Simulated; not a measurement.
# NH3, PBE: a self-consistent calculation at fixed positions

Program: an electronic-structure code (development build), plane waves with its own PAW datasets. The system is an isolated atom, molecule or cluster in a periodic box.

## Input

Lengths are in Å, energies in eV and positions fractional. Keys for the starting density, mixing and convergence are left out.

```yaml
crystal:
  lattice:
    - [10.441528, 0.0, 0.0]
    - [0.0, 10.613427, 0.0]
    - [0.0, 0.0, 10.769438]
  atoms:
    - { symbol: "N", position: [0.489312652, 0.508238551, 0.505527114] }
    - { symbol: H, position: [0.536436112, 0.485225885, 0.434350976] }
    - { symbol: H, position: [0.552008491, 0.559264317, 0.565649024] }
    - { symbol: H, position: [0.447991509, 0.440735683, 0.551037578] }
kpoints:
  mp_grid: { grid: [1, 1, 1], shift: [0.0, 0.0, 0.0] }
magnetization:
  spin_polarized: false
scf:
  occupations: { method: cold, width: 0.0331 }
  lower_state_search: "off"
hamiltonian:
  pseudopotentials: { kind: paw }
  xc: pbe
total_charge: 1
basis:
  ecutwfc: 420
```

## Result

- Free energy: -422.8149 eV per cell, -105.7037 eV per atom (its zero depends on the PAW datasets)
- Energy extrapolated to zero smearing: -422.8113 eV per cell
- Valence electrons: 7
- k-points at the start of the run: 1
- Spin: not polarised

Electrons near each atom are the smooth valence density's integral over a sphere (radii in Å: N 1.02, H 0.66). The spheres may overlap, only waves up to 11 Å⁻¹ are summed, and the values aren't ionic charges.

| Atom | Electrons |
|---|---|
| N 1 | 5.21 |
| H 2 | 1.07 |
| H 3 | 0.82 |
| H 4 | 1.01 |

Long-wave Fourier components of the smooth valence density, as its integral over the cell times exp(-iG·r), in electrons:

| h k l | d, Å | Re | Im |
|---|---|---|---|
| 0 0 1 | 10.769 | -6.66 | 0.38 |
| 0 1 0 | 10.613 | -6.70 | 0.18 |
| 1 0 0 | 10.441 | -6.70 | -0.17 |
| 0 1 1 | 7.559 | 6.32 | -0.51 |
| 0 1 -1 | 7.559 | 6.43 | 0.17 |
| 1 0 1 | 7.497 | 6.43 | -0.18 |
| 1 0 -1 | 7.497 | 6.32 | 0.52 |
| 1 1 0 | 7.443 | 6.30 | -0.01 |
| 1 -1 0 | 7.443 | 6.53 | 0.33 |
| 1 1 1 | 6.123 | -6.00 | 0.27 |
| 1 1 -1 | 6.123 | -6.00 | -0.27 |
| 1 -1 1 | 6.123 | -6.31 | 0.03 |
| 1 -1 -1 | 6.123 | -6.11 | -0.69 |
| 0 0 2 | 5.385 | 5.74 | -0.67 |

This state isn't known to be the ground state.
